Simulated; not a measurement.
# Ag, HSE06: a self-consistent calculation at fixed positions

Program: an electronic-structure code (development build), plane waves with its own PAW datasets. The system is an isolated atom, molecule or cluster in a periodic box.

## Input

Lengths are in Å, energies in eV and positions fractional. Keys for the starting density, mixing and convergence are left out.

```yaml
crystal:
  lattice:
    - [7.534344, 0.0, 0.0]
    - [0.0, 7.534344, 0.0]
    - [0.0, 0.0, 7.534344]
  atoms:
    - { symbol: Ag, position: [0.5, 0.5, 0.5], spin: 1.0 }
kpoints:
  mp_grid: { grid: [1, 1, 1], shift: [0, 0, 0] }
magnetization:
  spin_polarized: true
scf:
  occupations: { method: fermi_dirac }
hamiltonian:
  pseudopotentials: { kind: paw }
  xc: hse06
basis:
  ecutwfc: 420
```

## Result

- Free energy: -7591.5019 eV per cell, -7591.5019 eV per atom (its zero depends on the PAW datasets)
- Valence electrons: 19
- k-points at the start of the run: 1
- Spin: collinear
- Total spin moment of the cell: about 1.0 μB

Electrons near each atom are the smooth valence density's integral over a sphere (radii in Å: Ag 1.40). The spheres may overlap, only waves up to 11 Å⁻¹ are summed, and the values aren't ionic charges. The spin moments are the program's own, from other spheres that don't overlap.

| Atom | Electrons | Spin moment, μB |
|---|---|---|
| Ag 1 | 17.80 | 0.96 |

Long-wave Fourier components of the smooth valence density, as its integral over the cell times exp(-iG·r), in electrons:

| h k l | d, Å | Re | Im |
|---|---|---|---|
| 0 0 1 | 7.534 | -17.6 | 0.00 |
| 0 1 0 | 7.534 | -17.6 | 0.00 |
| 1 0 0 | 7.534 | -17.6 | 0.00 |
| 0 1 1 | 5.328 | 16.5 | 0.00 |
| 0 1 -1 | 5.328 | 16.5 | 0.00 |
| 1 0 1 | 5.328 | 16.5 | 0.00 |
| 1 0 -1 | 5.328 | 16.5 | 0.00 |
| 1 1 0 | 5.328 | 16.5 | 0.00 |
| 1 -1 0 | 5.328 | 16.5 | 0.00 |
| 1 1 1 | 4.350 | -15.4 | 0.00 |
| 1 1 -1 | 4.350 | -15.4 | 0.00 |
| 1 -1 1 | 4.350 | -15.4 | 0.00 |
| 1 -1 -1 | 4.350 | -15.4 | 0.00 |
| 0 0 2 | 3.767 | 14.5 | 0.00 |

This state isn't known to be the ground state.
